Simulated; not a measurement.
# Cu4Si2Mg2S8, a composed functional: a self-consistent calculation at fixed positions

Program: an electronic-structure code (development build), plane waves with its own PAW datasets. The cell matches entry 1562593 of the Crystallography Open Database, at 1.014 times its volume per atom.

## Input

Lengths are in Å, energies in eV and positions fractional. Keys for the starting density, mixing and convergence are left out.

```yaml
crystal:
  lattice:
    - [7.597603, 0.0, 0.0]
    - [0.0, 6.477502, 0.0]
    - [0.0, 0.0, 6.207271]
  atoms:
    - { symbol: Cu, position: [0.25258, 0.17753, 0.4935] }
    - { symbol: Cu, position: [0.24742, 0.82247, 0.9935] }
    - { symbol: Cu, position: [0.74742, 0.17753, 0.4935] }
    - { symbol: Cu, position: [0.75258, 0.82247, 0.9935] }
    - { symbol: Si, position: [0.0, 0.3227, 0.0001] }
    - { symbol: Si, position: [0.5, 0.6773, 0.5001] }
    - { symbol: Mg, position: [0.0, 0.6544, 0.5008] }
    - { symbol: Mg, position: [0.5, 0.3456, 0.0008] }
    - { symbol: S, position: [0.2286, 0.1643, 0.121] }
    - { symbol: S, position: [0.2714, 0.8357, 0.621] }
    - { symbol: S, position: [0.7714, 0.1643, 0.121] }
    - { symbol: S, position: [0.7286, 0.8357, 0.621] }
    - { symbol: S, position: [0.0, 0.3083, 0.6574] }
    - { symbol: S, position: [0.5, 0.6917, 0.1574] }
    - { symbol: S, position: [0.0, 0.6368, 0.1078] }
    - { symbol: S, position: [0.5, 0.3632, 0.6078] }
kpoints:
  mp_grid: { grid: [3, 3, 3], shift: [0.0, 0.0, 0.0] }
magnetization:
  spin_polarized: false
scf:
  occupations: { method: fermi_dirac }
  lower_state_search: "off"
hamiltonian:
  pseudopotentials: { kind: paw }
  xc: { exchange: rpw86, correlation: none }
basis:
  ecutwfc: 420
```

## Result

- Free energy: -38776.2063 eV per cell, -2423.5129 eV per atom (its zero depends on the PAW datasets)
- Energy extrapolated to zero smearing: -38776.2062 eV per cell
- Valence electrons: 152
- k-points at the start of the run: 8
- Spin: not polarised

Electrons near each atom are the smooth valence density's integral over a sphere (radii in Å: Cu 1.40, Si 1.40, Mg 1.40, S 1.32). The spheres may overlap, only waves up to 11 Å⁻¹ are summed, and the values aren't ionic charges.

| Atom | Electrons |
|---|---|
| Cu 1 | 18.67 |
| Cu 2 | 18.67 |
| Cu 3 | 18.67 |
| Cu 4 | 18.67 |
| Si 5 | 4.08 |
| Si 6 | 4.08 |
| Mg 7 | 9.09 |
| Mg 8 | 9.09 |
| S 9 | 5.56 |
| S 10 | 5.56 |
| S 11 | 5.56 |
| S 12 | 5.56 |
| S 13 | 5.60 |
| S 14 | 5.60 |
| S 15 | 5.59 |
| S 16 | 5.59 |

Long-wave Fourier components of the smooth valence density, as its integral over the cell times exp(-iG·r), in electrons:

| h k l | d, Å | Re | Im |
|---|---|---|---|
| 0 1 0 | 6.478 | 18.7 | 0.00 |
| 1 1 0 | 4.929 | 0.00 | 6.98 |
| 1 -1 0 | 4.929 | 0.00 | -6.98 |
| 1 0 1 | 4.807 | -7.27 | 0.34 |
| 1 0 -1 | 4.807 | -7.27 | -0.34 |
| 0 1 1 | 4.482 | -1.86 | 41.3 |
| 0 1 -1 | 4.482 | 1.86 | 41.3 |
| 1 1 1 | 3.860 | 6.21 | 0.04 |
| 1 1 -1 | 3.860 | 6.21 | -0.04 |
| 1 -1 1 | 3.860 | 6.21 | 0.04 |
| 1 -1 -1 | 3.860 | 6.21 | -0.04 |
| 2 0 0 | 3.799 | -44.5 | 0.00 |
| 2 1 0 | 3.277 | -48.3 | 0.00 |
| 2 -1 0 | 3.277 | -48.3 | 0.00 |

This state isn't known to be the ground state.
